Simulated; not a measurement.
# Zn6P4, PBE: a self-consistent calculation at fixed positions

Program: an electronic-structure code (development build), plane waves with its own PAW datasets. The cell is strained, with displaced atoms. It was generated, and needn't be a real material.

## Input

Lengths are in Å, energies in eV and positions fractional. Keys for the starting density, mixing and convergence are left out.

```yaml
crystal:
  lattice:
    - [5.87208, 0.05847, -0.156619]
    - [0.05847, 5.753857, 0.011783]
    - [-0.156619, 0.011783, 5.866441]
  atoms:
    - { symbol: Zn, position: [0.989137, 0.531776, 0.515263] }
    - { symbol: Zn, position: [0.961601, 0.502546, 0.00357] }
    - { symbol: Zn, position: [0.465508, 0.006195, 0.473804] }
    - { symbol: Zn, position: [0.964555, 0.009197, 0.487704] }
    - { symbol: Zn, position: [0.47891, 0.05135, 0.975209] }
    - { symbol: Zn, position: [0.466701, 0.466762, 0.984774] }
    - { symbol: P, position: [0.229482, 0.234513, 0.248654] }
    - { symbol: P, position: [0.276946, 0.702845, 0.748396] }
    - { symbol: P, position: [0.748101, 0.742606, 0.226894] }
    - { symbol: P, position: [0.776859, 0.240922, 0.748526] }
kpoints:
  mp_grid: { grid: [3, 3, 3], shift: [0.5, 0.5, 0.0] }
magnetization:
  spin_polarized: false
scf:
  occupations: { method: fermi_dirac, width: 0.1146 }
  lower_state_search: "off"
hamiltonian:
  pseudopotentials: { kind: paw }
  xc: pbe
total_charge: 2
basis:
  ecutwfc: 420
```

## Result

- Free energy: -22949.0639 eV per cell, -2294.9064 eV per atom (its zero depends on the PAW datasets)
- Energy extrapolated to zero smearing: -22948.9381 eV per cell
- Valence electrons: 90
- k-points at the start of the run: 14
- Spin: not polarised

Electrons near each atom are the smooth valence density's integral over a sphere (radii in Å: Zn 1.40, P 1.39). The spheres may overlap, only waves up to 11 Å⁻¹ are summed, and the values aren't ionic charges.

| Atom | Electrons |
|---|---|
| Zn 1 | 11.17 |
| Zn 2 | 11.21 |
| Zn 3 | 11.06 |
| Zn 4 | 11.13 |
| Zn 5 | 11.08 |
| Zn 6 | 11.32 |
| P 7 | 4.41 |
| P 8 | 4.37 |
| P 9 | 4.34 |
| P 10 | 4.36 |

Long-wave Fourier components of the smooth valence density, as its integral over the cell times exp(-iG·r), in electrons:

| h k l | d, Å | Re | Im |
|---|---|---|---|
| 1 0 0 | 5.865 | 0.43 | -0.26 |
| 0 0 1 | 5.860 | 0.57 | 0.91 |
| 0 1 0 | 5.753 | -0.87 | -4.41 |
| 1 0 -1 | 4.261 | -19.4 | -0.09 |
| 1 1 0 | 4.149 | -19.5 | 4.01 |
| 0 1 1 | 4.115 | -19.1 | -8.79 |
| 0 1 -1 | 4.095 | -20.0 | -2.09 |
| 1 -1 0 | 4.066 | -17.1 | -7.13 |
| 1 0 1 | 4.039 | -18.7 | -2.47 |
| 1 1 -1 | 3.442 | 0.67 | -6.27 |
| 1 -1 -1 | 3.406 | 2.21 | 4.78 |
| 1 1 1 | 3.333 | -2.43 | 10.1 |
| 1 -1 1 | 3.279 | 0.32 | -12.2 |
| 2 0 0 | 2.932 | 39.7 | 18.3 |

This state isn't known to be the ground state.
